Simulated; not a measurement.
# Ge, r2SCAN: a self-consistent calculation at fixed positions

Program: an electronic-structure code (development build), plane waves with its own PAW datasets. The system is an isolated atom, molecule or cluster in a periodic box.

## Input

Lengths are in Å, energies in eV and positions fractional. Keys for the starting density, mixing and convergence are left out.

```yaml
crystal:
  lattice:
    - [10.573445, 0.0, 0.0]
    - [0.0, 11.526452, 0.0]
    - [0.0, 0.0, 11.452257]
  atoms:
    - { symbol: Ge, position: [0.613444, 0.156574, 0.515822] }
kpoints:
  mp_grid: { grid: [1, 1, 1], shift: [0.0, 0.0, 0.0] }
magnetization:
  spin_polarized: false
scf:
  occupations: { method: fermi_dirac }
  lower_state_search: "off"
hamiltonian:
  pseudopotentials: { kind: paw }
  xc: r2scan
basis:
  ecutwfc: 500
```

## Result

- Free energy: -4298.1832 eV per cell, -4298.1832 eV per atom (its zero depends on the PAW datasets)
- Energy extrapolated to zero smearing: -4297.9923 eV per cell
- Valence electrons: 14
- k-points at the start of the run: 1
- Spin: not polarised

Electrons near each atom are the smooth valence density's integral over a sphere (radii in Å: Ge 1.40). The spheres may overlap, only waves up to 11 Å⁻¹ are summed, and the values aren't ionic charges.

| Atom | Electrons |
|---|---|
| Ge 1 | 12.31 |

Long-wave Fourier components of the smooth valence density, as its integral over the cell times exp(-iG·r), in electrons:

| h k l | d, Å | Re | Im |
|---|---|---|---|
| 0 1 0 | 11.527 | 7.48 | -11.2 |
| 0 0 1 | 11.452 | -13.4 | 1.34 |
| 1 0 0 | 10.573 | -10.2 | 8.78 |
| 0 1 1 | 8.124 | -6.12 | 11.5 |
| 0 1 -1 | 8.124 | -8.27 | 10.1 |
| 1 1 0 | 7.792 | 1.63 | 12.9 |
| 1 -1 0 | 7.792 | -12.5 | -3.47 |
| 1 0 1 | 7.769 | 8.93 | -9.42 |
| 1 0 -1 | 7.769 | 10.6 | -7.47 |
| 1 1 1 | 6.442 | -2.81 | -12.3 |
| 1 1 -1 | 6.442 | -0.33 | -12.6 |
| 1 -1 1 | 6.442 | 12.4 | 2.15 |
| 1 -1 -1 | 6.442 | 11.7 | 4.55 |
| 0 2 0 | 5.763 | -4.74 | -11.3 |

This state isn't known to be the ground state.
